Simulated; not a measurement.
# Ga4S4Te4, a composed functional: a self-consistent calculation at fixed positions

Program: an electronic-structure code (development build), plane waves with its own PAW datasets. The cell is a known structure type with other elements put in, at an estimated volume. It was generated, and needn't be a real material.

## Input

Lengths are in Å, energies in eV and positions fractional. Keys for the starting density, mixing and convergence are left out.

```yaml
crystal:
  lattice:
    - [5.69557, 0.0, 0.0]
    - [0.0, 14.07931, 0.0]
    - [0.0, 0.0, 3.972884]
  atoms:
    - { symbol: Ga, position: [0.0208, 0.3135, 0.0] }
    - { symbol: Ga, position: [0.9792, 0.6865, 0.0] }
    - { symbol: Ga, position: [0.5208, 0.1865, 0.5] }
    - { symbol: Ga, position: [0.4792, 0.8135, 0.5] }
    - { symbol: S, position: [0.2636, 0.428, 0.0] }
    - { symbol: S, position: [0.7364, 0.572, 0.0] }
    - { symbol: S, position: [0.7636, 0.072, 0.5] }
    - { symbol: S, position: [0.2364, 0.928, 0.5] }
    - { symbol: Te, position: [0.245, 0.1563, 0.0] }
    - { symbol: Te, position: [0.755, 0.8437, 0.0] }
    - { symbol: Te, position: [0.745, 0.3437, 0.5] }
    - { symbol: Te, position: [0.255, 0.6563, 0.5] }
kpoints:
  mp_grid: { grid: [3, 2, 5], shift: [0.0, 0.5, 0.5] }
magnetization:
  spin_polarized: false
scf:
  occupations: { method: fermi_dirac }
  lower_state_search: "off"
hamiltonian:
  pseudopotentials: { kind: paw }
  xc: { exchange: rpw86, correlation: lyp }
basis:
  ecutwfc: 420
```

## Result

- Free energy: -47033.5955 eV per cell, -3919.4663 eV per atom (its zero depends on the PAW datasets)
- Energy extrapolated to zero smearing: -47033.3856 eV per cell
- Valence electrons: 140
- k-points at the start of the run: 6
- Spin: not polarised

Electrons near each atom are the smooth valence density's integral over a sphere (radii in Å: Ga 1.40, S 1.32, Te 1.40). The spheres may overlap, only waves up to 11 Å⁻¹ are summed, and the values aren't ionic charges.

| Atom | Electrons |
|---|---|
| Ga 1 | 12.44 |
| Ga 2 | 12.44 |
| Ga 3 | 12.44 |
| Ga 4 | 12.44 |
| S 5 | 5.21 |
| S 6 | 5.21 |
| S 7 | 5.21 |
| S 8 | 5.21 |
| Te 9 | 14.21 |
| Te 10 | 14.21 |
| Te 11 | 14.21 |
| Te 12 | 14.21 |

Long-wave Fourier components of the smooth valence density, as its integral over the cell times exp(-iG·r), in electrons:

| h k l | d, Å | Re | Im |
|---|---|---|---|
| 0 2 0 | 7.040 | -42.0 | 0.00 |
| 1 1 0 | 5.280 | -14.9 | 0.00 |
| 1 -1 0 | 5.280 | -14.9 | 0.00 |
| 1 2 0 | 4.428 | -27.7 | 0.00 |
| 1 -2 0 | 4.428 | 27.7 | 0.00 |
| 0 1 1 | 3.824 | -3.85 | 0.00 |
| 0 1 -1 | 3.824 | -3.85 | 0.00 |
| 1 3 0 | 3.622 | 35.5 | 0.00 |
| 1 -3 0 | 3.622 | 35.5 | 0.00 |
| 0 4 0 | 3.520 | -34.0 | 0.00 |
| 1 0 1 | 3.259 | 38.0 | 0.00 |
| 1 0 -1 | 3.259 | 38.0 | 0.00 |
| 1 1 1 | 3.175 | -42.3 | 0.00 |
| 1 1 -1 | 3.175 | -42.3 | 0.00 |

This state isn't known to be the ground state.
